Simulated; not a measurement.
# Zr6In2Co, r2SCANh: a self-consistent calculation at fixed positions

Program: an electronic-structure code (development build), plane waves with its own PAW datasets. The cell is a known structure type with other elements put in, then strained and with its atoms displaced. It was generated, and needn't be a real material.

## Input

Lengths are in Å, energies in eV and positions fractional. Keys for the starting density, mixing and convergence are left out.

```yaml
crystal:
  lattice:
    - [8.287432, -0.027546, -0.051304]
    - [-4.167571, 7.279854, 0.033856]
    - [-0.021765, 0.004019, 3.537368]
  atoms:
    - { symbol: Zr, position: [0.245532, 0.968032, 0.417012] }
    - { symbol: Zr, position: [0.756415, 0.74987, 0.550195] }
    - { symbol: Zr, position: [0.988438, 0.251434, 0.471327] }
    - { symbol: In, position: [0.325113, 0.646734, 0.503424] }
    - { symbol: In, position: [0.693468, 0.325791, 0.502827] }
    - { symbol: Co, position: [0.96721, 0.965707, 0.012578] }
    - { symbol: Zr, position: [0.589213, 0.978126, 0.033168] }
    - { symbol: Zr, position: [0.385795, 0.397713, 0.082625] }
    - { symbol: Zr, position: [0.988588, 0.617623, 0.933266] }
kpoints:
  mp_grid: { grid: [2, 2, 3], shift: [0, 0, 0] }
magnetization:
  spin_polarized: false
scf:
  occupations: { method: fermi_dirac }
hamiltonian:
  pseudopotentials: { kind: paw }
  xc: r2scanh
basis:
  ecutwfc: 500
```

## Result

The hybrid ran on the mesh above. Its free energy and density were then corrected to a 3×3×5 mesh, by adding the change that an r2SCAN run showed between the two meshes.

- Free energy: -41522.3658 eV per cell, -4613.5962 eV per atom (its zero depends on the PAW datasets)
- Valence electrons: 115
- k-points at the start of the run: 8
- Spin: not polarised

Electrons near each atom are the smooth valence density's integral over a sphere (radii in Å: Zr 1.40, In 1.40, Co 1.39). The spheres may overlap, only waves up to 11 Å⁻¹ are summed, and the values aren't ionic charges.

| Atom | Electrons |
|---|---|
| Zr 1 | 9.84 |
| Zr 2 | 10.01 |
| Zr 3 | 9.80 |
| In 4 | 11.68 |
| In 5 | 11.65 |
| Co 6 | 16.76 |
| Zr 7 | 9.82 |
| Zr 8 | 9.78 |
| Zr 9 | 9.90 |

Long-wave Fourier components of the smooth valence density, as its integral over the cell times exp(-iG·r), in electrons:

| h k l | d, Å | Re | Im |
|---|---|---|---|
| 0 1 0 | 7.266 | 7.72 | 6.70 |
| 1 -1 0 | 7.219 | 6.14 | 1.35 |
| 1 0 0 | 7.178 | 11.2 | 4.01 |
| 1 -2 0 | 4.194 | 9.56 | -5.59 |
| 1 1 0 | 4.170 | 14.6 | 7.15 |
| 2 -1 0 | 4.143 | 16.0 | -3.44 |
| 0 2 0 | 3.633 | 6.76 | 9.14 |
| 2 -2 0 | 3.610 | 8.76 | 3.52 |
| 2 0 0 | 3.589 | 4.64 | 9.78 |
| 0 0 1 | 3.537 | -4.08 | -5.28 |
| 1 -1 -1 | 3.191 | 13.2 | 0.70 |
| 1 0 -1 | 3.185 | 15.3 | -2.29 |
| 0 1 1 | 3.183 | 8.01 | -0.79 |
| 0 1 -1 | 3.178 | 19.0 | 8.95 |

This state isn't known to be the ground state.
